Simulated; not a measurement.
# NaS2Cr, a composed functional: a self-consistent calculation at fixed positions

Program: an electronic-structure code (development build), plane waves with its own PAW datasets. The cell matches entry 1538537 of the Crystallography Open Database, at 1.013 times its volume per atom.

## Input

Lengths are in Å, energies in eV and positions fractional. Keys for the starting density, mixing and convergence are left out.

```yaml
crystal:
  lattice:
    - [1.7745988, 1.02456718, 6.52460824]
    - [-1.7745988, 1.02456718, 6.52460824]
    - [0.0, -2.04913435, 6.52460824]
  atoms:
    - { symbol: Na, position: [0.5, 0.5, 0.5] }
    - { symbol: S, position: [0.263, 0.263, 0.263] }
    - { symbol: S, position: [0.737, 0.737, 0.737] }
    - { symbol: Cr, position: [0.0, 0.0, 0.0], spin: 3.0 }
kpoints:
  mp_grid: { grid: [6, 6, 6], shift: [0, 0, 0] }
magnetization:
  spin_polarized: true
scf:
  occupations: { method: fermi_dirac }
hamiltonian:
  pseudopotentials: { kind: paw }
  xc: { exchange: pbe, correlation: pbe, exx: { coeff: 0.418 } }
basis:
  ecutwfc: 420
```

## Result

- Free energy: -6675.3517 eV per cell, -1668.8379 eV per atom (its zero depends on the PAW datasets)
- Energy extrapolated to zero smearing: -6675.3517 eV per cell
- Valence electrons: 35
- k-points at the start of the run: 32
- Spin: collinear
- Total spin moment of the cell: about 3.0 μB

Electrons near each atom are the smooth valence density's integral over a sphere (radii in Å: Na 1.40, S 1.32, Cr 1.40). The spheres may overlap, only waves up to 11 Å⁻¹ are summed, and the values aren't ionic charges. The spin moments are the program's own, from other spheres that don't overlap.

| Atom | Electrons | Spin moment, μB |
|---|---|---|
| Na 1 | 8.34 | -0.01 |
| S 2 | 5.47 | -0.10 |
| S 3 | 5.47 | -0.10 |
| Cr 4 | 13.11 | 2.96 |

Long-wave Fourier components of the smooth valence density, as its integral over the cell times exp(-iG·r), in electrons:

| h k l | d, Å | Re | Im |
|---|---|---|---|
| 1 1 1 | 6.525 | 6.84 | 0.00 |
| 2 2 2 | 3.262 | 11.2 | 0.00 |
| 0 0 1 | 3.037 | 2.19 | 0.00 |
| 0 1 0 | 3.037 | 2.19 | 0.00 |
| 1 0 0 | 3.037 | 2.19 | 0.00 |
| 1 1 0 | 2.933 | 10.6 | 0.00 |
| 0 1 1 | 2.933 | 10.6 | 0.00 |
| 1 0 1 | 2.933 | 10.6 | 0.00 |
| 1 2 1 | 2.603 | 18.4 | 0.00 |
| 2 1 1 | 2.603 | 18.4 | 0.00 |
| 1 1 2 | 2.603 | 18.4 | 0.00 |
| 2 2 1 | 2.418 | 0.56 | 0.00 |
| 1 2 2 | 2.418 | 0.56 | 0.00 |
| 2 1 2 | 2.418 | 0.56 | 0.00 |

This state isn't known to be the ground state.
